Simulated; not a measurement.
# Fe4O4Cl4, PBE +U: a self-consistent calculation at fixed positions

Program: an electronic-structure code (development build), plane waves with its own PAW datasets. The cell matches entry 9009191 of the Crystallography Open Database, at 1.050 times its volume per atom.

## Input

Lengths are in Å, energies in eV and positions fractional. Keys for the starting density, mixing and convergence are left out.

```yaml
crystal:
  lattice:
    - [3.81144338, 3.35407017, 0.0]
    - [3.81144338, -3.35407017, 0.0]
    - [0.0, 0.0, 7.77534449]
  atoms:
    - { symbol: Fe, position: [0.25, 0.75, 0.097] }
    - { symbol: Fe, position: [0.75, 0.25, 0.097] }
    - { symbol: Fe, position: [0.25, 0.25, 0.903] }
    - { symbol: Fe, position: [0.75, 0.75, 0.903] }
    - { symbol: O, position: [0.0, 0.0, 0.917] }
    - { symbol: O, position: [0.5, 0.5, 0.917] }
    - { symbol: O, position: [0.0, 0.5, 0.083] }
    - { symbol: O, position: [0.5, 0.0, 0.083] }
    - { symbol: Cl, position: [0.0, 0.0, 0.305] }
    - { symbol: Cl, position: [0.5, 0.5, 0.305] }
    - { symbol: Cl, position: [0.0, 0.5, 0.695] }
    - { symbol: Cl, position: [0.5, 0.0, 0.695] }
kpoints:
  mp_grid: { grid: [4, 4, 3], shift: [0.5, 0.5, 0.5] }
magnetization:
  spin_polarized: true
scf:
  occupations: { method: fermi_dirac }
hamiltonian:
  pseudopotentials: { kind: paw }
  xc: pbe
  hubbard:
    projectors: all-electron-ortho-atomic
    sites: [{ species: Fe, l: d, u_eff: 4.23 }]
basis:
  ecutwfc: 420
```

## Result

- Free energy: -24503.6874 eV per cell, -2041.9739 eV per atom (its zero depends on the PAW datasets)
- Energy extrapolated to zero smearing: -24503.6873 eV per cell
- Valence electrons: 116
- k-points at the start of the run: 24 (the crystal's symmetry wasn't imposed)
- Spin: collinear
- Total spin moment of the cell: about 0.0 μB

Electrons near each atom are the smooth valence density's integral over a sphere (radii in Å: Fe 1.40, O 0.95, Cl 1.28). The spheres may overlap, only waves up to 11 Å⁻¹ are summed, and the values aren't ionic charges. The spin moments are the program's own, from other spheres that don't overlap.

| Atom | Electrons | Spin moment, μB |
|---|---|---|
| Fe 1 | 15.75 | 3.72 |
| Fe 2 | 15.75 | -3.72 |
| Fe 3 | 15.75 | 3.72 |
| Fe 4 | 15.75 | -3.72 |
| O 5 | 5.73 | 0.00 |
| O 6 | 5.73 | 0.00 |
| O 7 | 5.73 | 0.00 |
| O 8 | 5.73 | 0.00 |
| Cl 9 | 6.27 | 0.00 |
| Cl 10 | 6.27 | 0.00 |
| Cl 11 | 6.27 | 0.00 |
| Cl 12 | 6.27 | 0.00 |

Long-wave Fourier components of the smooth valence density, as its integral over the cell times exp(-iG·r), in electrons:

| h k l | d, Å | Re | Im |
|---|---|---|---|
| 0 0 1 | 7.775 | 60.1 | 0.00 |
| 0 0 2 | 3.888 | 13.0 | 0.00 |
| 1 1 1 | 3.422 | 0.00 | -33.0 |
| 1 1 -1 | 3.422 | 0.00 | 33.0 |
| 1 -1 1 | 3.080 | 0.00 | 21.1 |
| 1 -1 -1 | 3.080 | 0.00 | -21.1 |
| 1 1 2 | 2.722 | 0.00 | -17.8 |
| 1 1 -2 | 2.722 | 0.00 | 17.8 |
| 0 0 3 | 2.592 | -0.99 | 0.00 |
| 1 -1 2 | 2.540 | 0.00 | 58.2 |
| 1 -1 -2 | 2.540 | 0.00 | -58.2 |
| 0 2 0 | 2.518 | -13.9 | 0.00 |
| 2 0 0 | 2.518 | -13.9 | 0.00 |
| 0 2 1 | 2.396 | -21.8 | 0.00 |

This state isn't known to be the ground state.
